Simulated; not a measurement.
# PbNb2NaF6, r2SCAN with spin-orbit coupling: a self-consistent calculation at fixed positions

Program: an electronic-structure code (development build), plane waves with its own PAW datasets. The cell is a known structure type with other elements put in, at an estimated volume. It was generated, and needn't be a real material.

## Input

Lengths are in Å, energies in eV and positions fractional. Keys for the starting density, mixing and convergence are left out.

```yaml
crystal:
  lattice:
    - [0.0, 4.10275, 4.10275]
    - [4.10275, 0.0, 4.10275]
    - [4.10275, 4.10275, 0.0]
  atoms:
    - { symbol: Pb, position: [0.0, 0.0, 0.0] }
    - { symbol: Nb, position: [0.25, 0.25, 0.25] }
    - { symbol: Nb, position: [0.75, 0.75, 0.75] }
    - { symbol: Na, position: [0.5, 0.5, 0.5] }
    - { symbol: F, position: [0.76, 0.24, 0.24] }
    - { symbol: F, position: [0.24, 0.76, 0.24] }
    - { symbol: F, position: [0.24, 0.76, 0.76] }
    - { symbol: F, position: [0.76, 0.24, 0.76] }
    - { symbol: F, position: [0.24, 0.24, 0.76] }
    - { symbol: F, position: [0.76, 0.76, 0.24] }
kpoints:
  mp_grid: { grid: [4, 4, 4], shift: [0.0, 0.0, 0.0] }
magnetization:
  noncollinear: true
  spin_orbit: true
scf:
  occupations: { method: fermi_dirac }
hamiltonian:
  pseudopotentials: { kind: paw_fr }
  xc: r2scan
basis:
  ecutwfc: 500
```

## Result

- Free energy: -27339.0056 eV per cell, -2733.9006 eV per atom (its zero depends on the PAW datasets)
- Energy extrapolated to zero smearing: -27338.8335 eV per cell
- Valence electrons: 91
- k-points at the start of the run: 8
- Spin: spinor wavefunctions, with every site's spin moment under 0.01 μB

Electrons near each atom are the smooth valence density's integral over a sphere (radii in Å: Pb 1.40, Nb 1.40, Na 1.40, F 0.96). The spheres may overlap, only waves up to 11 Å⁻¹ are summed, and the values aren't ionic charges.

| Atom | Electrons |
|---|---|
| Pb 1 | 13.02 |
| Nb 2 | 10.93 |
| Nb 3 | 10.93 |
| Na 4 | 8.84 |
| F 5 | 6.79 |
| F 6 | 6.79 |
| F 7 | 6.79 |
| F 8 | 6.79 |
| F 9 | 6.79 |
| F 10 | 6.79 |

Long-wave Fourier components of the smooth valence density, as its integral over the cell times exp(-iG·r), in electrons:

| h k l | d, Å | Re | Im |
|---|---|---|---|
| 0 0 1 | 4.737 | 5.04 | 0.00 |
| 0 1 0 | 4.737 | 5.04 | 0.00 |
| 1 0 0 | 4.737 | 5.04 | 0.00 |
| 1 1 1 | 4.737 | 5.04 | 0.00 |
| 0 1 1 | 4.103 | 11.7 | 0.00 |
| 1 0 1 | 4.103 | 11.7 | 0.00 |
| 1 1 0 | 4.103 | 11.7 | 0.00 |
| 0 1 -1 | 2.901 | 16.3 | 0.00 |
| 1 0 -1 | 2.901 | 16.3 | 0.00 |
| 1 1 2 | 2.901 | 16.3 | 0.00 |
| 1 -1 0 | 2.901 | 16.3 | 0.00 |
| 1 2 1 | 2.901 | 16.3 | 0.00 |
| 2 1 1 | 2.901 | 16.3 | 0.00 |
| 1 1 -1 | 2.474 | -0.69 | 0.00 |

A later search on this cell and these settings reached a lower state, so the state above isn't the ground state.
